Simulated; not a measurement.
# Ta4Se8Ga, a composed functional: a self-consistent calculation at fixed positions

Program: an electronic-structure code (development build), plane waves with its own PAW datasets. The cell is a known structure type with other elements put in, then strained and with its atoms displaced. It was generated, and needn't be a real material.

## Input

Lengths are in Å, energies in eV and positions fractional. Keys for the starting density, mixing and convergence are left out.

```yaml
crystal:
  lattice:
    - [-0.206277, 4.975982, 5.071338]
    - [5.325351, -0.303894, 5.168955]
    - [5.014521, 4.762769, 0.006936]
  atoms:
    - { symbol: Ta, position: [0.598011, 0.598529, 0.599616] }
    - { symbol: Ta, position: [0.20108, 0.60169, 0.594851] }
    - { symbol: Ta, position: [0.600337, 0.60481, 0.196272] }
    - { symbol: Ta, position: [0.606253, 0.196458, 0.59339] }
    - { symbol: Se, position: [0.368009, 0.368603, 0.354074] }
    - { symbol: Se, position: [0.902282, 0.363586, 0.368033] }
    - { symbol: Se, position: [0.366586, 0.359005, 0.907815] }
    - { symbol: Se, position: [0.371014, 0.909738, 0.359385] }
    - { symbol: Se, position: [0.861045, 0.876776, 0.860259] }
    - { symbol: Se, position: [0.416934, 0.871322, 0.850717] }
    - { symbol: Se, position: [0.859068, 0.860559, 0.408889] }
    - { symbol: Se, position: [0.867486, 0.419598, 0.852809] }
    - { symbol: Ga, position: [0.003238, 0.999681, 0.009194] }
kpoints:
  mp_grid: { grid: [3, 3, 3], shift: [0.5, 0.5, 0.5] }
magnetization:
  spin_polarized: false
scf:
  occupations: { method: fermi_dirac }
  lower_state_search: "off"
hamiltonian:
  pseudopotentials: { kind: paw }
  xc:
    exchange: { pbe: { weight: 1.0, kappa: 1.123, mu: 0.2587 } }
    correlation: pbe
basis:
  ecutwfc: 420
```

## Result

- Free energy: -87745.9702 eV per cell, -6749.6900 eV per atom (its zero depends on the PAW datasets)
- Energy extrapolated to zero smearing: -87745.8907 eV per cell
- Valence electrons: 193
- k-points at the start of the run: 14
- Spin: not polarised

Electrons near each atom are the smooth valence density's integral over a sphere (radii in Å: Ta 1.40, Se 1.40, Ga 1.40). The spheres may overlap, only waves up to 11 Å⁻¹ are summed, and the values aren't ionic charges.

| Atom | Electrons |
|---|---|
| Ta 1 | 11.50 |
| Ta 2 | 11.39 |
| Ta 3 | 11.46 |
| Ta 4 | 11.44 |
| Se 5 | 15.41 |
| Se 6 | 15.39 |
| Se 7 | 15.37 |
| Se 8 | 15.31 |
| Se 9 | 15.19 |
| Se 10 | 15.20 |
| Se 11 | 15.25 |
| Se 12 | 15.18 |
| Ga 13 | 12.15 |

Long-wave Fourier components of the smooth valence density, as its integral over the cell times exp(-iG·r), in electrons:

| h k l | d, Å | Re | Im |
|---|---|---|---|
| 0 1 0 | 6.198 | -10.2 | 8.87 |
| 1 0 0 | 6.044 | -13.1 | 10.9 |
| 1 1 1 | 5.728 | -10.7 | -8.94 |
| 0 0 1 | 5.722 | -12.4 | 8.32 |
| 0 1 1 | 5.252 | 9.34 | -0.51 |
| 1 1 0 | 5.115 | 6.45 | 0.11 |
| 1 0 1 | 5.002 | 7.17 | -0.94 |
| 1 -1 0 | 3.818 | 14.8 | 0.75 |
| 1 2 1 | 3.699 | 14.8 | 2.50 |
| 1 0 -1 | 3.631 | 15.1 | -2.26 |
| 0 1 -1 | 3.606 | 15.2 | -1.39 |
| 2 1 1 | 3.547 | 14.6 | -1.18 |
| 1 1 2 | 3.454 | 14.3 | -0.78 |
| 0 2 1 | 3.261 | 16.3 | 11.3 |

This state isn't known to be the ground state.
